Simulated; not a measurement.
# BaFe2In2, r2SCAN: a self-consistent calculation at fixed positions

Program: an electronic-structure code (development build), plane waves with its own PAW datasets. The cell is a known structure type with other elements put in, then strained and with its atoms displaced. It was generated, and needn't be a real material.

## Input

Lengths are in Å, energies in eV and positions fractional. Keys for the starting density, mixing and convergence are left out.

```yaml
crystal:
  lattice:
    - [-2.922703, 2.858718, 0.032418]
    - [-0.104457, 2.828886, 6.683131]
    - [2.790837, 2.725922, -0.000959]
  atoms:
    - { symbol: Ba, position: [0.984356, 0.047414, 0.960459] }
    - { symbol: Fe, position: [0.726137, 0.486234, 0.255816] }
    - { symbol: Fe, position: [0.233643, 0.498988, 0.786947] }
    - { symbol: In, position: [0.602634, 0.701449, 0.650437] }
    - { symbol: In, position: [0.345812, 0.27213, 0.374085] }
kpoints:
  mp_grid: { grid: [5, 3, 5], shift: [0.5, 0.0, 0.0] }
magnetization:
  spin_polarized: false
scf:
  occupations: { method: fermi_dirac, width: 0.0405 }
  lower_state_search: "off"
hamiltonian:
  pseudopotentials: { kind: paw }
  xc: r2scan
basis:
  ecutwfc: 500
```

## Result

- Free energy: -26155.5788 eV per cell, -5231.1158 eV per atom (its zero depends on the PAW datasets)
- Energy extrapolated to zero smearing: -26155.5506 eV per cell
- Valence electrons: 68
- k-points at the start of the run: 38
- Spin: not polarised

Electrons near each atom are the smooth valence density's integral over a sphere (radii in Å: Ba 1.40, Fe 1.40, In 1.40). The spheres may overlap, only waves up to 11 Å⁻¹ are summed, and the values aren't ionic charges.

| Atom | Electrons |
|---|---|
| Ba 1 | 7.46 |
| Fe 2 | 15.85 |
| Fe 3 | 15.84 |
| In 4 | 11.86 |
| In 5 | 11.95 |

Long-wave Fourier components of the smooth valence density, as its integral over the cell times exp(-iG·r), in electrons:

| h k l | d, Å | Re | Im |
|---|---|---|---|
| 0 1 0 | 6.667 | -27.3 | -4.09 |
| 1 1 0 | 3.925 | -3.30 | -3.20 |
| 1 0 0 | 3.890 | -8.18 | -1.65 |
| 0 0 1 | 3.744 | -4.46 | 1.73 |
| 0 1 1 | 3.743 | -9.55 | 0.02 |
| 0 2 0 | 3.333 | 12.6 | -2.49 |
| 1 2 0 | 3.033 | 14.1 | 2.45 |
| 1 -1 0 | 2.985 | 15.5 | 2.25 |
| 0 1 -1 | 2.932 | 14.4 | 0.19 |
| 0 2 1 | 2.931 | 20.4 | -0.03 |
| 1 0 -1 | 2.854 | -4.31 | -2.75 |
| 1 1 1 | 2.790 | -4.78 | 1.68 |
| 1 1 -1 | 2.635 | 19.0 | 4.11 |
| 1 -1 -1 | 2.613 | 20.9 | 4.45 |

This state isn't known to be the ground state.
